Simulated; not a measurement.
# Ca4Ti4O12, PBE +U: a self-consistent calculation at fixed positions

Program: an electronic-structure code (development build), plane waves with its own PAW datasets. The cell matches entry 1567489 of the Crystallography Open Database, at 1.008 times its volume per atom.

## Input

Lengths are in Å, energies in eV and positions fractional. Keys for the starting density, mixing and convergence are left out.

```yaml
crystal:
  lattice:
    - [0.0, 0.0, 7.80404893]
    - [5.51341197, 0.0, 0.0]
    - [0.0, 5.51341197, 0.0]
  atoms:
    - { symbol: Ca, position: [0.25, 0.0, 0.5] }
    - { symbol: Ca, position: [0.75, 0.5, 0.0] }
    - { symbol: Ca, position: [0.25, 0.5, 0.0] }
    - { symbol: Ca, position: [0.75, 0.0, 0.5] }
    - { symbol: Ti, position: [0.0, 0.0, 0.0] }
    - { symbol: Ti, position: [0.5, 0.5, 0.5] }
    - { symbol: Ti, position: [0.0, 0.5, 0.5] }
    - { symbol: Ti, position: [0.5, 0.0, 0.0] }
    - { symbol: O, position: [0.25, 0.0, 0.0] }
    - { symbol: O, position: [0.75, 0.5, 0.5] }
    - { symbol: O, position: [0.25, 0.5, 0.5] }
    - { symbol: O, position: [0.75, 0.0, 0.0] }
    - { symbol: O, position: [0.0, 0.2284, 0.7284] }
    - { symbol: O, position: [0.5, 0.7284, 0.2284] }
    - { symbol: O, position: [0.0, 0.2716, 0.2284] }
    - { symbol: O, position: [0.5, 0.7716, 0.7284] }
    - { symbol: O, position: [0.0, 0.7716, 0.2716] }
    - { symbol: O, position: [0.5, 0.2716, 0.7716] }
    - { symbol: O, position: [0.0, 0.7284, 0.7716] }
    - { symbol: O, position: [0.5, 0.2284, 0.2716] }
kpoints:
  mp_grid: { grid: [3, 3, 3], shift: [0.0, 0.5, 0.5] }
magnetization:
  spin_polarized: true
scf:
  occupations: { method: fermi_dirac }
hamiltonian:
  pseudopotentials: { kind: paw }
  xc: pbe
  hubbard:
    projectors: all-electron-ortho-atomic
    sites: [{ species: Ti, l: d, u_eff: 1.96 }]
basis:
  ecutwfc: 420
```

## Result

- Free energy: -24100.5827 eV per cell, -1205.0291 eV per atom (its zero depends on the PAW datasets)
- Energy extrapolated to zero smearing: -24100.5827 eV per cell
- Valence electrons: 160
- k-points at the start of the run: 6
- Spin: collinear, with every site's spin moment under 0.01 μB

Electrons near each atom are the smooth valence density's integral over a sphere (radii in Å: Ca 1.40, Ti 1.40, O 0.95). The spheres may overlap, only waves up to 11 Å⁻¹ are summed, and the values aren't ionic charges.

| Atom | Electrons |
|---|---|
| Ca 1 | 8.34 |
| Ca 2 | 8.34 |
| Ca 3 | 8.34 |
| Ca 4 | 8.34 |
| Ti 5 | 11.99 |
| Ti 6 | 11.99 |
| Ti 7 | 11.99 |
| Ti 8 | 11.99 |
| O 9 | 5.74 |
| O 10 | 5.74 |
| O 11 | 5.74 |
| O 12 | 5.74 |
| O 13 | 5.73 |
| O 14 | 5.73 |
| O 15 | 5.73 |
| O 16 | 5.73 |
| O 17 | 5.73 |
| O 18 | 5.73 |
| O 19 | 5.73 |
| O 20 | 5.73 |

Long-wave Fourier components of the smooth valence density, as its integral over the cell times exp(-iG·r), in electrons:

| h k l | d, Å | Re | Im |
|---|---|---|---|
| 2 0 0 | 3.902 | 27.6 | 0.00 |
| 0 1 1 | 3.899 | 26.8 | 0.00 |
| 0 1 -1 | 3.899 | 26.8 | 0.00 |
| 2 1 1 | 2.758 | 29.6 | 0.00 |
| 2 1 -1 | 2.758 | 29.6 | 0.00 |
| 2 -1 1 | 2.758 | 29.6 | 0.00 |
| 2 -1 -1 | 2.758 | 29.6 | 0.00 |
| 0 0 2 | 2.757 | 31.5 | 0.00 |
| 0 2 0 | 2.757 | 31.5 | 0.00 |
| 1 1 2 | 2.351 | -7.92 | 0.00 |
| 1 1 -2 | 2.351 | 7.92 | 0.00 |
| 1 2 1 | 2.351 | 7.92 | 0.00 |
| 1 2 -1 | 2.351 | -7.92 | 0.00 |
| 1 -2 1 | 2.351 | -7.92 | 0.00 |

This state isn't known to be the ground state.
